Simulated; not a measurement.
# F12Ti2Ag2, a composed functional: a self-consistent calculation at fixed positions

Program: an electronic-structure code (development build), plane waves with its own PAW datasets. The cell is a slab in vacuum. It was generated, and needn't be a real material.

## Input

Lengths are in Å, energies in eV and positions fractional. Keys for the starting density, mixing and convergence are left out.

```yaml
crystal:
  lattice:
    - [5.001792, 0.0, 0.0]
    - [-0.054837, -5.50698, 0.0]
    - [0.0, 0.0, 23.6425448]
  atoms:
    - { symbol: F, position: [0.232674, 0.402036, 0.45357329], spin: 1.65 }
    - { symbol: F, position: [0.750474, 0.996148, 0.62098922], spin: 1.65 }
    - { symbol: F, position: [0.007516, 0.915839, 0.4776535], spin: 1.65 }
    - { symbol: F, position: [0.53304, 0.479286, 0.64047863], spin: 1.65 }
    - { symbol: Ti, position: [0.354308, 0.372632, 0.382773], spin: 1.65 }
    - { symbol: Ti, position: [0.879357, 0.944091, 0.55185968], spin: 1.65 }
    - { symbol: F, position: [0.178291, 0.660498, 0.3608365], spin: 1.65 }
    - { symbol: F, position: [0.696308, 0.240002, 0.52848712], spin: 1.65 }
    - { symbol: F, position: [0.535947, 0.098324, 0.40119414], spin: 1.65 }
    - { symbol: F, position: [0.066141, 0.666537, 0.56863154], spin: 1.65 }
    - { symbol: F, position: [0.665751, 0.566345, 0.40708934], spin: 1.65 }
    - { symbol: F, position: [0.16405, 0.140482, 0.56825159], spin: 1.65 }
    - { symbol: F, position: [0.077233, 0.189638, 0.35952137], spin: 1.65 }
    - { symbol: F, position: [0.556606, 0.763124, 0.5271033], spin: 1.65 }
    - { symbol: Ag, position: [0.861937, 0.869924, 0.38020141], spin: 1.65 }
    - { symbol: Ag, position: [0.379689, 0.443475, 0.54809889], spin: 1.65 }
kpoints:
  mp_grid: { grid: [4, 3, 1], shift: [0.5, 0.5, 0.0] }
magnetization:
  spin_polarized: true
scf:
  occupations: { method: fermi_dirac, width: 0.0156 }
  lower_state_search: "off"
hamiltonian:
  pseudopotentials: { kind: paw }
  xc: { exchange: rpw86, correlation: pbe }
efield:
  axis: 3
  dipole_correction: true
basis:
  ecutwfc: 420
```

## Result

- Free energy: -30101.0050 eV per cell, -1881.3128 eV per atom (its zero depends on the PAW datasets)
- Valence electrons: 146
- Spin: collinear
- Total spin moment of the cell: about 2.0 μB

Electrons near each atom are the smooth valence density's integral over a sphere (radii in Å: F 0.96, Ti 1.40, Ag 1.40). The spheres may overlap, only waves up to 11 Å⁻¹ are summed, and the values aren't ionic charges. The spin moments are the program's own, from other spheres that don't overlap.

| Atom | Electrons | Spin moment, μB |
|---|---|---|
| F 1 | 6.69 | 0.01 |
| F 2 | 6.67 | 0.01 |
| F 3 | 6.71 | 0.01 |
| F 4 | 6.41 | 0.60 |
| Ti 5 | 12.35 | -0.01 |
| Ti 6 | 12.47 | 0.01 |
| F 7 | 6.75 | 0.01 |
| F 8 | 6.72 | 0.11 |
| F 9 | 6.73 | 0.01 |
| F 10 | 6.73 | 0.08 |
| F 11 | 6.72 | 0.02 |
| F 12 | 6.75 | 0.08 |
| F 13 | 6.76 | 0.01 |
| F 14 | 6.71 | 0.11 |
| Ag 15 | 18.18 | 0.11 |
| Ag 16 | 18.07 | 0.70 |

Long-wave Fourier components of the smooth valence density, as the integral over the cell of the density times exp(-iG·r), in electrons:

| h k l | d, Å | Re | Im |
|---|---|---|---|
| 0 0 1 | 23.642 | -122 | -14.5 |
| 0 0 2 | 11.821 | 62.2 | 15.6 |
| 0 0 3 | 7.881 | 0.16 | 0.66 |
| 0 0 4 | 5.911 | -36.3 | -26.8 |
| 0 1 0 | 5.507 | -1.02 | 0.63 |
| 0 1 1 | 5.363 | 3.92 | -3.08 |
| 0 1 -1 | 5.363 | -1.64 | 2.98 |
| 1 0 0 | 5.002 | 0.96 | -0.12 |
| 0 1 2 | 4.992 | -5.41 | 2.27 |
| 0 1 -2 | 4.992 | 2.12 | -4.87 |
| 1 0 1 | 4.893 | -3.57 | -8.49 |
| 1 0 -1 | 4.893 | 3.93 | 9.94 |
| 0 0 5 | 4.729 | 36.9 | 48.9 |
| 1 0 2 | 4.606 | 0.55 | 8.07 |

This state isn't known to be the ground state.
